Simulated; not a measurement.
# GaF2, PBE: a self-consistent calculation at fixed positions

Program: an electronic-structure code (development build), plane waves with its own PAW datasets. The cell is a known structure type with other elements put in, at an estimated volume. It was generated, and needn't be a real material.

## Input

Lengths are in Å, energies in eV and positions fractional. Keys for the starting density, mixing and convergence are left out.

```yaml
crystal:
  lattice:
    - [0.0, 2.591093, 2.591093]
    - [2.591093, 0.0, 2.591093]
    - [2.591093, 2.591093, 0.0]
  atoms:
    - { symbol: Ga, position: [0.0, 0.0, 0.0] }
    - { symbol: F, position: [0.25, 0.25, 0.25] }
    - { symbol: F, position: [0.75, 0.75, 0.75] }
kpoints:
  mp_grid: { grid: [6, 6, 6], shift: [0.0, 0.0, 0.0] }
magnetization:
  spin_polarized: false
scf:
  occupations: { method: fermi_dirac }
  lower_state_search: "off"
hamiltonian:
  pseudopotentials: { kind: paw }
  xc: pbe
basis:
  ecutwfc: 420
```

## Result

- Free energy: -5399.5642 eV per cell, -1799.8547 eV per atom (its zero depends on the PAW datasets)
- Energy extrapolated to zero smearing: -5399.5356 eV per cell
- Valence electrons: 27
- k-points at the start of the run: 16
- Spin: not polarised

Electrons near each atom are the smooth valence density's integral over a sphere (radii in Å: Ga 1.40, F 0.96). The spheres may overlap, only waves up to 11 Å⁻¹ are summed, and the values aren't ionic charges.

| Atom | Electrons |
|---|---|
| Ga 1 | 11.69 |
| F 2 | 6.71 |
| F 3 | 6.71 |

Long-wave Fourier components of the smooth valence density, as its integral over the cell times exp(-iG·r), in electrons:

| h k l | d, Å | Re | Im |
|---|---|---|---|
| 0 1 0 | 2.992 | 8.99 | 0.00 |
| 1 0 0 | 2.992 | 8.99 | 0.00 |
| 0 0 1 | 2.992 | 8.99 | 0.00 |
| 1 1 1 | 2.992 | 8.99 | 0.00 |
| 0 1 1 | 2.591 | -1.71 | 0.00 |
| 1 0 1 | 2.591 | -1.71 | 0.00 |
| 1 1 0 | 2.591 | -1.71 | 0.00 |
| 1 2 1 | 1.832 | 13.7 | 0.00 |
| 1 -1 0 | 1.832 | 13.7 | 0.00 |
| 2 1 1 | 1.832 | 13.7 | 0.00 |
| 0 1 -1 | 1.832 | 13.7 | 0.00 |
| 1 0 -1 | 1.832 | 13.7 | 0.00 |
| 1 1 2 | 1.832 | 13.7 | 0.00 |
| 0 1 2 | 1.562 | 5.66 | 0.00 |

This state isn't known to be the ground state.
